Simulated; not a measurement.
# GeCs2Be6, r2SCAN: a self-consistent calculation at fixed positions

Program: an electronic-structure code (development build), plane waves with its own PAW datasets. The cell is a known structure type with other elements put in, at an estimated volume. It was generated, and needn't be a real material.

## Input

Lengths are in Å, energies in eV and positions fractional. Keys for the starting density, mixing and convergence are left out.

```yaml
crystal:
  lattice:
    - [0.0, 4.404133, 4.404133]
    - [4.404133, 0.0, 4.404133]
    - [4.404133, 4.404133, 0.0]
  atoms:
    - { symbol: Ge, position: [0.0, 0.0, 0.0] }
    - { symbol: Cs, position: [0.25, 0.25, 0.25] }
    - { symbol: Cs, position: [0.75, 0.75, 0.75] }
    - { symbol: Be, position: [0.8, 0.2, 0.2] }
    - { symbol: Be, position: [0.2, 0.8, 0.2] }
    - { symbol: Be, position: [0.2, 0.8, 0.8] }
    - { symbol: Be, position: [0.8, 0.2, 0.8] }
    - { symbol: Be, position: [0.2, 0.2, 0.8] }
    - { symbol: Be, position: [0.8, 0.8, 0.2] }
kpoints:
  mp_grid: { grid: [4, 4, 4], shift: [0.0, 0.0, 0.0] }
magnetization:
  spin_polarized: false
scf:
  occupations: { method: gaussian, width: 0.0285 }
  lower_state_search: "off"
hamiltonian:
  pseudopotentials: { kind: paw }
  xc: r2scan
basis:
  ecutwfc: 500
```

## Result

- Free energy: -16211.2068 eV per cell, -1801.2452 eV per atom (its zero depends on the PAW datasets)
- Energy extrapolated to zero smearing: -16211.2031 eV per cell
- Valence electrons: 44
- k-points at the start of the run: 8
- Spin: not polarised

Electrons near each atom are the smooth valence density's integral over a sphere (radii in Å: Ge 1.40, Cs 1.40, Be 1.31). The spheres may overlap, only waves up to 11 Å⁻¹ are summed, and the values aren't ionic charges.

| Atom | Electrons |
|---|---|
| Ge 1 | 15.00 |
| Cs 2 | 6.77 |
| Cs 3 | 6.77 |
| Be 4 | 2.29 |
| Be 5 | 2.29 |
| Be 6 | 2.29 |
| Be 7 | 2.29 |
| Be 8 | 2.29 |
| Be 9 | 2.29 |

Long-wave Fourier components of the smooth valence density, as its integral over the cell times exp(-iG·r), in electrons:

| h k l | d, Å | Re | Im |
|---|---|---|---|
| 0 1 0 | 5.085 | 14.5 | 0.00 |
| 1 0 0 | 5.085 | 14.5 | 0.00 |
| 1 1 1 | 5.085 | 14.5 | 0.00 |
| 0 0 1 | 5.085 | 14.5 | 0.00 |
| 0 1 1 | 4.404 | 3.99 | 0.00 |
| 1 0 1 | 4.404 | 3.99 | 0.00 |
| 1 1 0 | 4.404 | 3.99 | 0.00 |
| 1 1 2 | 3.114 | 15.9 | 0.00 |
| 1 -1 0 | 3.114 | 15.9 | 0.00 |
| 0 1 -1 | 3.114 | 15.9 | 0.00 |
| 1 0 -1 | 3.114 | 15.9 | 0.00 |
| 1 2 1 | 3.114 | 15.9 | 0.00 |
| 2 1 1 | 3.114 | 15.9 | 0.00 |
| 0 1 2 | 2.656 | 8.84 | 0.00 |

This state isn't known to be the ground state.
